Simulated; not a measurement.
# InI3Mn, r2SCANh: a self-consistent calculation at fixed positions

Program: an electronic-structure code (development build), plane waves with its own PAW datasets. The cell is a known structure type with other elements put in, at an estimated volume. It was generated, and needn't be a real material.

## Input

Lengths are in Å, energies in eV and positions fractional. Keys for the starting density, mixing and convergence are left out.

```yaml
crystal:
  lattice:
    - [6.229038, 0.0, 0.0]
    - [0.0, 6.229038, 0.0]
    - [0.0, 0.0, 6.229038]
  atoms:
    - { symbol: In, position: [0.5, 0.5, 0.5] }
    - { symbol: I, position: [0.0, 0.5, 0.5] }
    - { symbol: I, position: [0.5, 0.0, 0.5] }
    - { symbol: I, position: [0.5, 0.5, 0.0] }
    - { symbol: Mn, position: [0.0, 0.0, 0.0] }
kpoints:
  mp_grid: { grid: [2, 2, 2], shift: [0, 0, 0] }
magnetization:
  spin_polarized: false
scf:
  occupations: { method: fermi_dirac }
hamiltonian:
  pseudopotentials: { kind: paw }
  xc: r2scanh
basis:
  ecutwfc: 500
```

## Result

The hybrid ran on the mesh above. Its free energy and density were then corrected to a 3×3×3 mesh, by adding the change that an r2SCAN run showed between the two meshes.

- Free energy: -32092.5833 eV per cell, -6418.5167 eV per atom (its zero depends on the PAW datasets)
- Valence electrons: 79
- k-points at the start of the run: 4
- Spin: not polarised

Electrons near each atom are the smooth valence density's integral over a sphere (radii in Å: In 1.40, I 1.40, Mn 1.40). The spheres may overlap, only waves up to 11 Å⁻¹ are summed, and the values aren't ionic charges.

| Atom | Electrons |
|---|---|
| In 1 | 11.21 |
| I 2 | 15.07 |
| I 3 | 15.07 |
| I 4 | 15.07 |
| Mn 5 | 13.52 |

Long-wave Fourier components of the smooth valence density, as its integral over the cell times exp(-iG·r), in electrons:

| h k l | d, Å | Re | Im |
|---|---|---|---|
| 0 0 1 | 6.229 | -12.6 | 0.00 |
| 0 1 0 | 6.229 | -12.6 | 0.00 |
| 1 0 0 | 6.229 | -12.6 | 0.00 |
| 0 1 1 | 4.405 | 8.61 | 0.00 |
| 0 1 -1 | 4.405 | 8.61 | 0.00 |
| 1 0 1 | 4.405 | 8.61 | 0.00 |
| 1 0 -1 | 4.405 | 8.61 | 0.00 |
| 1 1 0 | 4.405 | 8.61 | 0.00 |
| 1 -1 0 | 4.405 | 8.61 | 0.00 |
| 1 1 1 | 3.596 | 37.5 | 0.00 |
| 1 1 -1 | 3.596 | 37.5 | 0.00 |
| 1 -1 1 | 3.596 | 37.5 | 0.00 |
| 1 -1 -1 | 3.596 | 37.5 | 0.00 |
| 0 0 2 | 3.115 | 49.7 | 0.00 |

This state isn't known to be the ground state.
